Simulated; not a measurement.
# Cu2Ag2Se2, r2SCAN: a self-consistent calculation at fixed positions

Program: an electronic-structure code (development build), plane waves with its own PAW datasets. The cell is strained, with displaced atoms. It was generated, and needn't be a real material.

## Input

Lengths are in Å, energies in eV and positions fractional. Keys for the starting density, mixing and convergence are left out.

```yaml
crystal:
  lattice:
    - [4.071214, -0.008016, 0.005129]
    - [-0.007948, 4.087791, -0.023866]
    - [0.007884, -0.037002, 6.296196]
  atoms:
    - { symbol: Cu, position: [0.276913, 0.752245, 0.128181] }
    - { symbol: Cu, position: [0.744946, 0.243061, 0.888853] }
    - { symbol: Ag, position: [0.228939, 0.260658, 0.425701] }
    - { symbol: Ag, position: [0.809212, 0.709292, 0.545265] }
    - { symbol: Se, position: [0.260776, 0.205563, 0.863203] }
    - { symbol: Se, position: [0.756976, 0.744543, 0.133403] }
kpoints:
  mp_grid: { grid: [5, 5, 3], shift: [0.0, 0.5, 0.0] }
magnetization:
  spin_polarized: false
scf:
  occupations: { method: fermi_dirac }
  lower_state_search: "off"
hamiltonian:
  pseudopotentials: { kind: paw }
  xc: r2scan
basis:
  ecutwfc: 500
```

## Result

- Free energy: -39423.2922 eV per cell, -6570.5487 eV per atom (its zero depends on the PAW datasets)
- Energy extrapolated to zero smearing: -39423.2762 eV per cell
- Valence electrons: 108
- k-points at the start of the run: 38
- Spin: not polarised

Electrons near each atom are the smooth valence density's integral over a sphere (radii in Å: Cu 1.40, Ag 1.40, Se 1.40). The spheres may overlap, only waves up to 11 Å⁻¹ are summed, and the values aren't ionic charges.

| Atom | Electrons |
|---|---|
| Cu 1 | 19.44 |
| Cu 2 | 19.38 |
| Ag 3 | 17.97 |
| Ag 4 | 17.99 |
| Se 5 | 15.73 |
| Se 6 | 15.84 |

Long-wave Fourier components of the smooth valence density, as the integral over the cell of the density times exp(-iG·r), in electrons:

| h k l | d, Å | Re | Im |
|---|---|---|---|
| 0 0 1 | 6.296 | 13.2 | -4.07 |
| 0 1 0 | 4.088 | -0.81 | 0.02 |
| 1 0 0 | 4.071 | 3.88 | -0.68 |
| 0 1 -1 | 3.447 | -21.8 | -3.65 |
| 1 0 1 | 3.423 | -21.6 | 2.50 |
| 1 0 -1 | 3.415 | 4.01 | 0.21 |
| 0 1 1 | 3.410 | 35.0 | 1.32 |
| 0 0 2 | 3.148 | 17.9 | 3.24 |
| 1 -1 0 | 2.890 | 14.1 | -6.86 |
| 1 1 0 | 2.879 | -17.0 | -3.06 |
| 1 -1 1 | 2.637 | -19.6 | 1.46 |
| 1 1 -1 | 2.625 | 29.2 | -3.90 |
| 1 -1 -1 | 2.617 | -32.1 | 5.04 |
| 1 1 1 | 2.612 | 26.1 | -1.77 |

This state isn't known to be the ground state.
